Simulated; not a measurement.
# Ru3IrB, PBE: a self-consistent calculation at fixed positions

Program: an electronic-structure code (development build), plane waves with its own PAW datasets. The cell is a known structure type with other elements put in, at an estimated volume. It was generated, and needn't be a real material.

## Input

Lengths are in Å, energies in eV and positions fractional. Keys for the starting density, mixing and convergence are left out.

```yaml
crystal:
  lattice:
    - [3.966457, 0.0, 0.0]
    - [0.0, 3.966457, 0.0]
    - [0.0, 0.0, 3.966457]
  atoms:
    - { symbol: Ru, position: [0.0, 0.5, 0.5] }
    - { symbol: Ru, position: [0.5, 0.0, 0.5] }
    - { symbol: Ru, position: [0.5, 0.5, 0.0] }
    - { symbol: Ir, position: [0.0, 0.0, 0.0] }
    - { symbol: B, position: [0.5, 0.5, 0.5] }
kpoints:
  mp_grid: { grid: [5, 5, 5], shift: [0.0, 0.0, 0.0] }
magnetization:
  spin_polarized: false
scf:
  occupations: { method: cold, width: 0.0227 }
  lower_state_search: "off"
hamiltonian:
  pseudopotentials: { kind: paw }
  xc: pbe
basis:
  ecutwfc: 420
```

## Result

- Free energy: -29726.0668 eV per cell, -5945.2134 eV per atom (its zero depends on the PAW datasets)
- Energy extrapolated to zero smearing: -29726.0666 eV per cell
- Valence electrons: 68
- k-points at the start of the run: 10
- Spin: not polarised

Electrons near each atom are the smooth valence density's integral over a sphere (radii in Å: Ru 1.40, Ir 1.40, B 1.15). The spheres may overlap, only waves up to 11 Å⁻¹ are summed, and the values aren't ionic charges.

| Atom | Electrons |
|---|---|
| Ru 1 | 15.59 |
| Ru 2 | 15.59 |
| Ru 3 | 15.59 |
| Ir 4 | 15.90 |
| B 5 | 4.23 |

Long-wave Fourier components of the smooth valence density, as its integral over the cell times exp(-iG·r), in electrons:

| h k l | d, Å | Re | Im |
|---|---|---|---|
| 0 0 1 | 3.966 | -1.40 | 0.00 |
| 0 1 0 | 3.966 | -1.40 | 0.00 |
| 1 0 0 | 3.966 | -1.40 | 0.00 |
| 0 1 1 | 2.805 | 1.48 | 0.00 |
| 0 1 -1 | 2.805 | 1.48 | 0.00 |
| 1 0 1 | 2.805 | 1.48 | 0.00 |
| 1 0 -1 | 2.805 | 1.48 | 0.00 |
| 1 1 0 | 2.805 | 1.48 | 0.00 |
| 1 -1 0 | 2.805 | 1.48 | 0.00 |
| 1 1 1 | 2.290 | 27.4 | 0.00 |
| 1 1 -1 | 2.290 | 27.4 | 0.00 |
| 1 -1 1 | 2.290 | 27.4 | 0.00 |
| 1 -1 -1 | 2.290 | 27.4 | 0.00 |
| 0 0 2 | 1.983 | 23.1 | 0.00 |

This state isn't known to be the ground state.
